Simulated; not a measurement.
# Ca2S2, PBE: a self-consistent calculation at fixed positions

Program: an electronic-structure code (development build), plane waves with its own PAW datasets. The cell is strained, with displaced atoms. It was generated, and needn't be a real material.

## Input

Lengths are in Å, energies in eV and positions fractional. Keys for the starting density, mixing and convergence are left out.

```yaml
crystal:
  lattice:
    - [-2.803228, 5.660581, 2.815155]
    - [2.868601, 0.002438, 2.875653]
    - [2.855231, 2.848389, 0.015808]
  atoms:
    - { symbol: Ca, position: [0.991602, 0.143427, 0.944018] }
    - { symbol: Ca, position: [0.429913, 0.423584, 0.126057] }
    - { symbol: S, position: [0.235638, 0.792267, 0.603925] }
    - { symbol: S, position: [0.789601, 0.177062, 0.539141] }
kpoints:
  mp_grid: { grid: [3, 5, 6], shift: [0.0, 0.5, 0.0] }
magnetization:
  spin_polarized: false
scf:
  occupations: { method: fermi_dirac }
  lower_state_search: "off"
hamiltonian:
  pseudopotentials: { kind: paw }
  xc: pbe
basis:
  ecutwfc: 420
```

## Result

- Free energy: -5444.3370 eV per cell, -1361.0842 eV per atom (its zero depends on the PAW datasets)
- Energy extrapolated to zero smearing: -5444.3370 eV per cell
- Valence electrons: 32
- k-points at the start of the run: 46
- Spin: not polarised

Electrons near each atom are the smooth valence density's integral over a sphere (radii in Å: Ca 1.40, S 1.32). The spheres may overlap, only waves up to 11 Å⁻¹ are summed, and the values aren't ionic charges.

| Atom | Electrons |
|---|---|
| Ca 1 | 8.78 |
| Ca 2 | 8.57 |
| S 3 | 5.55 |
| S 4 | 5.43 |

Long-wave Fourier components of the smooth valence density, as its integral over the cell times exp(-iG·r), in electrons:

| h k l | d, Å | Re | Im |
|---|---|---|---|
| 1 0 0 | 6.510 | 2.61 | -3.19 |
| 0 1 0 | 3.456 | 0.80 | -7.60 |
| 0 1 1 | 3.452 | -4.04 | -0.12 |
| 1 0 1 | 3.432 | 0.14 | 4.51 |
| 1 1 1 | 3.305 | 6.06 | 0.39 |
| 1 -1 0 | 3.301 | 4.18 | 5.75 |
| 0 0 1 | 3.281 | 4.36 | 0.48 |
| 2 0 0 | 3.255 | 4.01 | 6.25 |
| 1 1 0 | 2.852 | 11.7 | 0.20 |
| 1 -1 -1 | 2.845 | 11.9 | 7.77 |
| 2 0 1 | 2.839 | 14.2 | 0.03 |
| 2 1 1 | 2.614 | 1.10 | -5.29 |
| 2 -1 0 | 2.609 | -4.41 | 3.03 |
| 1 0 -1 | 2.599 | 1.75 | -6.67 |

This state isn't known to be the ground state.
